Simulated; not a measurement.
# Se2KTi2, PBE: a self-consistent calculation at fixed positions

Program: an electronic-structure code (development build), plane waves with its own PAW datasets. The cell is a known structure type with other elements put in, at an estimated volume. It was generated, and needn't be a real material.

## Input

Lengths are in Å, energies in eV and positions fractional. Keys for the starting density, mixing and convergence are left out.

```yaml
crystal:
  lattice:
    - [0.0, 3.954931, 0.0]
    - [3.954931, 0.0, 0.0]
    - [1.977466, 1.977466, -6.809189]
  atoms:
    - { symbol: Se, position: [0.36, 0.36, 0.28] }
    - { symbol: Se, position: [0.64, 0.64, 0.72] }
    - { symbol: K, position: [0.0, 0.0, 0.0] }
    - { symbol: Ti, position: [0.75, 0.25, 0.5], spin: 1, spin_axis: [0.98029, 0.13192, -0.14708] }
    - { symbol: Ti, position: [0.25, 0.75, 0.5], spin: 1, spin_axis: [0.82838, 0.55616, 0.06694] }
kpoints:
  mp_grid: { grid: [5, 5, 3], shift: [0.5, 0.5, 0.5] }
magnetization:
  noncollinear: true
  spin_orbit: false
scf:
  occupations: { method: fermi_dirac }
hamiltonian:
  pseudopotentials: { kind: paw }
  xc: pbe
basis:
  ecutwfc: 420
```

## Result

- Free energy: -17479.7571 eV per cell, -3495.9514 eV per atom (its zero depends on the PAW datasets)
- Energy extrapolated to zero smearing: -17479.6938 eV per cell
- Valence electrons: 65
- k-points at the start of the run: 24
- Spin: spinor wavefunctions, with every site's spin moment under 0.01 μB

Electrons near each atom are the smooth valence density's integral over a sphere (radii in Å: Se 1.40, K 1.40, Ti 1.40). The spheres may overlap, only waves up to 11 Å⁻¹ are summed, and the values aren't ionic charges.

| Atom | Electrons |
|---|---|
| Se 1 | 15.34 |
| Se 2 | 15.34 |
| K 3 | 7.87 |
| Ti 4 | 11.27 |
| Ti 5 | 11.27 |

Long-wave Fourier components of the smooth valence density, as its integral over the cell times exp(-iG·r), in electrons:

| h k l | d, Å | Re | Im |
|---|---|---|---|
| 0 0 1 | 6.809 | -19.2 | 0.00 |
| 0 1 1 | 3.798 | -9.79 | 0.00 |
| 1 0 1 | 3.798 | -9.79 | 0.00 |
| 0 1 0 | 3.798 | -9.79 | 0.00 |
| 1 0 0 | 3.798 | -9.79 | 0.00 |
| 0 0 2 | 3.405 | -0.14 | 0.00 |
| 0 1 2 | 2.982 | 24.0 | 0.00 |
| 0 1 -1 | 2.982 | 24.0 | 0.00 |
| 1 0 2 | 2.982 | 24.0 | 0.00 |
| 1 0 -1 | 2.982 | 24.0 | 0.00 |
| 1 1 1 | 2.797 | 11.9 | 0.00 |
| 1 -1 0 | 2.797 | 11.9 | 0.00 |
| 1 1 0 | 2.587 | 13.5 | 0.00 |
| 1 1 2 | 2.587 | 13.5 | 0.00 |

This state isn't known to be the ground state.
